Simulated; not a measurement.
# F6Cr2K2, a composed functional: a self-consistent calculation at fixed positions

Program: an electronic-structure code (development build), plane waves with its own PAW datasets. The cell is a slab in vacuum. It was generated, and needn't be a real material.

## Input

Lengths are in Å, energies in eV and positions fractional. Keys for the starting density, mixing and convergence are left out.

```yaml
crystal:
  lattice:
    - [5.941993, 0.0, 0.0]
    - [-2.653698, 5.317927, 0.0]
    - [0.0, 0.0, 20.86246346]
  atoms:
    - { symbol: F, position: [0.32268, 0.713544, 0.41397931] }
    - { symbol: F, position: [0.98015, 0.025973, 0.53428762] }
    - { symbol: Cr, position: [0.828356, 0.160513, 0.59256969], spin: 3.0 }
    - { symbol: Cr, position: [0.136217, 0.851217, 0.47247637], spin: 3.0 }
    - { symbol: K, position: [0.80169, 0.205369, 0.41466313] }
    - { symbol: K, position: [0.490405, 0.494419, 0.53088824] }
    - { symbol: F, position: [0.770374, 0.686249, 0.40743031] }
    - { symbol: F, position: [0.271775, 0.165772, 0.41613217] }
    - { symbol: F, position: [0.514021, 0.009076, 0.53434615] }
    - { symbol: F, position: [0.008657, 0.539027, 0.52761114] }
kpoints:
  mp_grid: { grid: [4, 4, 1], shift: [0.0, 0.0, 0.0] }
magnetization:
  spin_polarized: true
scf:
  occupations: { method: gaussian, width: 0.0958 }
hamiltonian:
  pseudopotentials: { kind: paw }
  xc: { exchange: r2scan, correlation: pbe }
efield:
  axis: 3
  dipole_correction: true
  amplitude: -0.263
basis:
  ecutwfc: 500
```

## Result

- Free energy: -14713.9918 eV per cell, -1471.3992 eV per atom (its zero depends on the PAW datasets)
- Energy extrapolated to zero smearing: -14713.9918 eV per cell
- Valence electrons: 88
- k-points at the start of the run: 10
- Spin: collinear
- Total spin moment of the cell: about 8.0 μB

Electrons near each atom are the smooth valence density's integral over a sphere (radii in Å: F 0.96, Cr 1.40, K 1.40). The spheres may overlap, only waves up to 11 Å⁻¹ are summed, and the values aren't ionic charges. The spin moments are the program's own, from other spheres that don't overlap.

| Atom | Electrons | Spin moment, μB |
|---|---|---|
| F 1 | 6.66 | -0.03 |
| F 2 | 6.78 | 0.01 |
| Cr 3 | 13.08 | 3.18 |
| Cr 4 | 12.89 | 2.68 |
| K 5 | 7.79 | 0.00 |
| K 6 | 7.79 | 0.00 |
| F 7 | 6.63 | -0.08 |
| F 8 | 6.68 | -0.01 |
| F 9 | 6.73 | 0.01 |
| F 10 | 6.74 | 0.02 |

Long-wave Fourier components of the smooth valence density, as its integral over the cell times exp(-iG·r), in electrons:

| h k l | d, Å | Re | Im |
|---|---|---|---|
| 0 0 1 | 20.863 | -79.8 | -4.45 |
| 0 0 2 | 10.431 | 58.0 | 6.97 |
| 0 0 3 | 6.954 | -29.9 | -6.16 |
| 0 1 0 | 5.318 | 14.2 | -0.55 |
| 1 0 0 | 5.317 | 12.2 | 2.90 |
| 0 0 4 | 5.216 | 4.03 | 1.68 |
| 0 1 1 | 5.153 | -5.19 | 1.49 |
| 0 1 -1 | 5.153 | -20.3 | -3.01 |
| 1 0 1 | 5.152 | -17.8 | 1.02 |
| 1 0 -1 | 5.152 | -4.42 | -3.07 |
| 1 -1 0 | 5.054 | -7.90 | 0.83 |
| 1 -1 1 | 4.912 | -0.57 | -1.97 |
| 1 -1 -1 | 4.912 | 14.7 | 3.60 |
| 0 1 2 | 4.738 | -3.67 | 0.80 |

This state isn't known to be the ground state.
